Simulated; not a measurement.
# Si4N6Na2, r2SCAN: a self-consistent calculation at fixed positions

Program: an electronic-structure code (development build), plane waves with its own PAW datasets. The cell is a slab in vacuum. It was generated, and needn't be a real material.

## Input

Lengths are in Å, energies in eV and positions fractional. Keys for the starting density, mixing and convergence are left out.

```yaml
crystal:
  lattice:
    - [5.481327, 0.0, 0.0]
    - [2.712365, -6.815309, 0.0]
    - [0.0, 0.0, 19.80233096]
  atoms:
    - { symbol: Si, position: [0.551909, 0.426032, 0.56998977] }
    - { symbol: Si, position: [0.762627, 0.683462, 0.47891457] }
    - { symbol: Si, position: [0.106206, 0.276352, 0.50588874] }
    - { symbol: Si, position: [0.203424, 0.828594, 0.53503687] }
    - { symbol: "N", position: [0.521374, 0.657944, 0.5150889] }
    - { symbol: "N", position: [0.874303, 0.327955, 0.57477792] }
    - { symbol: "N", position: [0.958435, 0.436088, 0.43968183] }
    - { symbol: "N", position: [0.166032, 0.067588, 0.48356089] }
    - { symbol: "N", position: [0.953015, 0.77566, 0.51897729] }
    - { symbol: "N", position: [0.389421, 0.334178, 0.53970191] }
    - { symbol: Na, position: [0.702435, 0.105508, 0.46195749] }
    - { symbol: Na, position: [0.368795, 0.508076, 0.42522208] }
kpoints:
  mp_grid: { grid: [4, 3, 1], shift: [0.5, 0.5, 0.0] }
magnetization:
  spin_polarized: false
scf:
  occupations: { method: fermi_dirac }
hamiltonian:
  pseudopotentials: { kind: paw }
  xc: r2scan
basis:
  ecutwfc: 500
efield:
  axis: 3
  dipole_correction: true
```

## Result

- Free energy: -7841.2630 eV per cell, -653.4386 eV per atom (its zero depends on the PAW datasets)
- Energy extrapolated to zero smearing: -7841.1935 eV per cell
- Valence electrons: 64
- k-points at the start of the run: 6
- Spin: not polarised

Electrons near each atom are the smooth valence density's integral over a sphere (radii in Å: Si 1.40, N 1.02, Na 1.40). The spheres may overlap, only waves up to 11 Å⁻¹ are summed, and the values aren't ionic charges.

| Atom | Electrons |
|---|---|
| Si 1 | 5.78 |
| Si 2 | 5.29 |
| Si 3 | 5.89 |
| Si 4 | 4.69 |
| N 5 | 5.30 |
| N 6 | 5.02 |
| N 7 | 4.92 |
| N 8 | 5.11 |
| N 9 | 5.24 |
| N 10 | 5.28 |
| Na 11 | 8.29 |
| Na 12 | 8.29 |

Long-wave Fourier components of the smooth valence density, as its integral over the cell times exp(-iG·r), in electrons:

| h k l | d, Å | Re | Im |
|---|---|---|---|
| 0 0 1 | 19.802 | -60.3 | -1.73 |
| 0 0 2 | 9.901 | 50.1 | 3.32 |
| 0 1 0 | 6.815 | -11.2 | -7.35 |
| 0 0 3 | 6.601 | -36.1 | -4.55 |
| 0 1 1 | 6.444 | 10.1 | 7.43 |
| 0 1 -1 | 6.444 | 8.91 | 5.47 |
| 0 1 2 | 5.614 | -5.72 | -5.50 |
| 0 1 -2 | 5.614 | -4.31 | -2.52 |
| 1 0 0 | 5.093 | -0.35 | 0.70 |
| 1 1 0 | 5.078 | 7.48 | 3.22 |
| 0 0 4 | 4.951 | 21.2 | 5.13 |
| 1 0 1 | 4.932 | -1.05 | 0.23 |
| 1 0 -1 | 4.932 | 1.58 | -1.65 |
| 1 1 1 | 4.919 | -3.63 | -2.82 |

This state isn't known to be the ground state.
